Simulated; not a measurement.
# Nd2O2S, PBE: a self-consistent calculation at fixed positions

Program: an electronic-structure code (development build), plane waves with its own PAW datasets. The cell is a known structure type with other elements put in, then strained and with its atoms displaced. It was generated, and needn't be a real material.

## Input

Lengths are in Å, energies in eV and positions fractional. Keys for the starting density, mixing and convergence are left out.

```yaml
crystal:
  lattice:
    - [3.977475, 0.056999, 0.068231]
    - [-1.939375, 3.188879, -0.080871]
    - [0.118035, -0.093397, 6.489166]
  atoms:
    - { symbol: Nd, position: [0.313452, 0.650254, 0.277876] }
    - { symbol: Nd, position: [0.720391, 0.349157, 0.738504] }
    - { symbol: O, position: [0.329328, 0.705609, 0.631989] }
    - { symbol: O, position: [0.686898, 0.377386, 0.355114] }
    - { symbol: S, position: [0.991467, 0.964043, 0.982629] }
kpoints:
  mp_grid: { grid: [5, 6, 3], shift: [0.0, 0.0, 0.5] }
magnetization:
  spin_polarized: false
scf:
  occupations: { method: fermi_dirac }
  lower_state_search: "off"
hamiltonian:
  pseudopotentials: { kind: paw }
  xc: pbe
basis:
  ecutwfc: 420
```

## Result

- Free energy: -16705.2799 eV per cell, -3341.0560 eV per atom (its zero depends on the PAW datasets)
- Energy extrapolated to zero smearing: -16704.7877 eV per cell
- Valence electrons: 46
- k-points at the start of the run: 46
- Spin: not polarised

Electrons near each atom are the smooth valence density's integral over a sphere (radii in Å: Nd 1.40, O 0.95, S 1.32). The spheres may overlap, only waves up to 11 Å⁻¹ are summed, and the values aren't ionic charges.

| Atom | Electrons |
|---|---|
| Nd 1 | 11.71 |
| Nd 2 | 11.79 |
| O 3 | 5.72 |
| O 4 | 5.70 |
| S 5 | 5.56 |

Long-wave Fourier components of the smooth valence density, as the integral over the cell of the density times exp(-iG·r), in electrons:

| h k l | d, Å | Re | Im |
|---|---|---|---|
| 0 0 1 | 6.484 | -5.08 | 0.41 |
| 1 0 0 | 3.428 | -5.31 | 0.89 |
| 1 -1 0 | 3.336 | -11.1 | -0.70 |
| 0 0 2 | 3.242 | -12.6 | 1.99 |
| 0 1 0 | 3.215 | -10.2 | 1.93 |
| 1 0 1 | 3.050 | -0.47 | 2.31 |
| 1 -1 1 | 3.023 | 11.6 | -2.61 |
| 1 0 -1 | 3.011 | 12.0 | -0.53 |
| 0 1 -1 | 2.915 | 1.68 | -2.81 |
| 1 -1 -1 | 2.913 | 2.17 | 1.29 |
| 0 1 1 | 2.847 | 10.3 | 0.91 |
| 1 -1 2 | 2.380 | 11.7 | 1.30 |
| 1 0 2 | 2.373 | -0.04 | -0.72 |
| 1 0 -2 | 2.338 | 8.90 | -1.20 |

This state isn't known to be the ground state. Spin polarisation was switched off, and a magnetic state may lie much lower.
